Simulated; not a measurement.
# Li2BrP, a composed functional: a self-consistent calculation at fixed positions

Program: an electronic-structure code (development build), plane waves with its own PAW datasets. The cell is a known structure type with other elements put in, then strained and with its atoms displaced. It was generated, and needn't be a real material.

## Input

Lengths are in Å, energies in eV and positions fractional. Keys for the starting density, mixing and convergence are left out.

```yaml
crystal:
  lattice:
    - [1.992502, 3.279152, 0.070677]
    - [-1.856687, 3.20074, 0.033195]
    - [0.017128, -2.060127, 6.263849]
  atoms:
    - { symbol: Li, position: [0.283002, 0.152583, 0.716586] }
    - { symbol: Li, position: [0.744399, 0.745031, 0.275501] }
    - { symbol: Br, position: [0.975954, 0.984091, 0.935716] }
    - { symbol: P, position: [0.485024, 0.50721, 0.498392] }
kpoints:
  mp_grid: { grid: [3, 4, 2], shift: [0, 0, 0] }
magnetization:
  spin_polarized: false
scf:
  occupations: { method: fermi_dirac }
hamiltonian:
  pseudopotentials: { kind: paw }
  xc:
    exchange: pbe
    correlation: pbe
    exx: { coeff: 0.238, omega: 0.105 }
basis:
  ecutwfc: 420
```

## Result

The hybrid ran on the mesh above. Its free energy and density were then corrected to a 5×6×3 mesh, by adding the change that a PBE run showed between the two meshes.

- Free energy: -3951.8856 eV per cell, -987.9714 eV per atom (its zero depends on the PAW datasets)
- Valence electrons: 18
- k-points at the start of the run: 14
- Spin: not polarised

Electrons near each atom are the smooth valence density's integral over a sphere (radii in Å: Li 1.40, Br 1.40, P 1.39). The spheres may overlap, only waves up to 11 Å⁻¹ are summed, and the values aren't ionic charges.

| Atom | Electrons |
|---|---|
| Li 1 | 2.97 |
| Li 2 | 2.58 |
| Br 3 | 6.10 |
| P 4 | 4.07 |

Long-wave Fourier components of the smooth valence density, as its integral over the cell times exp(-iG·r), in electrons:

| h k l | d, Å | Re | Im |
|---|---|---|---|
| 0 0 1 | 6.295 | 0.42 | 2.24 |
| 1 0 0 | 3.334 | 0.76 | 0.30 |
| 0 1 0 | 3.202 | 2.30 | 0.73 |
| 1 1 -1 | 3.174 | 1.25 | -0.49 |
| 0 0 2 | 3.148 | 0.52 | 2.19 |
| 1 0 -1 | 3.140 | 1.36 | -0.22 |
| 1 1 0 | 3.092 | 1.22 | -0.04 |
| 0 1 -1 | 3.072 | 1.18 | -2.15 |
| 1 0 1 | 2.785 | 7.01 | 1.21 |
| 0 1 1 | 2.676 | 5.94 | 2.06 |
| 1 1 -2 | 2.631 | 6.22 | -0.46 |
| 1 1 1 | 2.497 | 1.68 | 1.38 |
| 1 0 -2 | 2.474 | 2.15 | -1.39 |
| 0 1 -2 | 2.463 | 0.64 | -1.00 |

This state isn't known to be the ground state.
